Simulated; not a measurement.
# Zr4Ag2, r2SCAN with spin-orbit coupling: a self-consistent calculation at fixed positions

Program: an electronic-structure code (development build), plane waves with its own PAW datasets. The cell is a known structure type with other elements put in, at an estimated volume. It was generated, and needn't be a real material.

## Input

Lengths are in Å, energies in eV and positions fractional. Keys for the starting density, mixing and convergence are left out.

```yaml
crystal:
  lattice:
    - [0.0, 0.0, 3.728047]
    - [5.9473, -4.221266, 1.864024]
    - [3.795172, 4.221266, -1.864024]
  atoms:
    - { symbol: Zr, position: [0.2423, 0.84, 0.3246] }
    - { symbol: Zr, position: [0.7577, 0.16, 0.6754] }
    - { symbol: Zr, position: [0.0991, 0.5735, 0.7717] }
    - { symbol: Zr, position: [0.9009, 0.4265, 0.2283] }
    - { symbol: Ag, position: [0.534, 0.847, 0.915] }
    - { symbol: Ag, position: [0.466, 0.153, 0.085] }
kpoints:
  mp_grid: { grid: [5, 3, 3], shift: [0.0, 0.0, 0.5] }
magnetization:
  noncollinear: true
  spin_orbit: true
scf:
  occupations: { method: fermi_dirac, width: 0.0176 }
hamiltonian:
  pseudopotentials: { kind: paw_fr }
  xc: r2scan
basis:
  ecutwfc: 500
```

## Result

- Free energy: -31950.5937 eV per cell, -5325.0990 eV per atom (its zero depends on the PAW datasets)
- Energy extrapolated to zero smearing: -31950.5904 eV per cell
- Valence electrons: 86
- k-points at the start of the run: 23
- Spin: spinor wavefunctions, with every site's spin moment under 0.01 μB

Electrons near each atom are the smooth valence density's integral over a sphere (radii in Å: Zr 1.40, Ag 1.40). The spheres may overlap, only waves up to 11 Å⁻¹ are summed, and the values aren't ionic charges.

| Atom | Electrons |
|---|---|
| Zr 1 | 9.66 |
| Zr 2 | 9.66 |
| Zr 3 | 9.74 |
| Zr 4 | 9.74 |
| Ag 5 | 18.26 |
| Ag 6 | 18.26 |

Long-wave Fourier components of the smooth valence density, as its integral over the cell times exp(-iG·r), in electrons:

| h k l | d, Å | Re | Im |
|---|---|---|---|
| 0 1 0 | 7.245 | 12.6 | 0.00 |
| 0 0 1 | 5.639 | 22.9 | 0.00 |
| 0 1 1 | 4.720 | 1.49 | 0.00 |
| 0 1 -1 | 4.221 | 16.9 | 0.00 |
| 0 2 0 | 3.623 | -7.28 | 0.00 |
| 1 0 -1 | 3.467 | -14.9 | 0.00 |
| 1 1 0 | 3.467 | -14.9 | 0.00 |
| 1 0 0 | 3.410 | -15.4 | 0.00 |
| 1 1 -1 | 3.410 | -15.4 | 0.00 |
| 0 2 1 | 3.220 | 2.89 | 0.00 |
| 1 -1 -1 | 2.905 | 13.4 | 0.00 |
| 1 2 0 | 2.905 | 13.4 | 0.00 |
| 0 2 -1 | 2.900 | -10.2 | 0.00 |
| 0 0 2 | 2.820 | -5.05 | 0.00 |

This state isn't known to be the ground state.
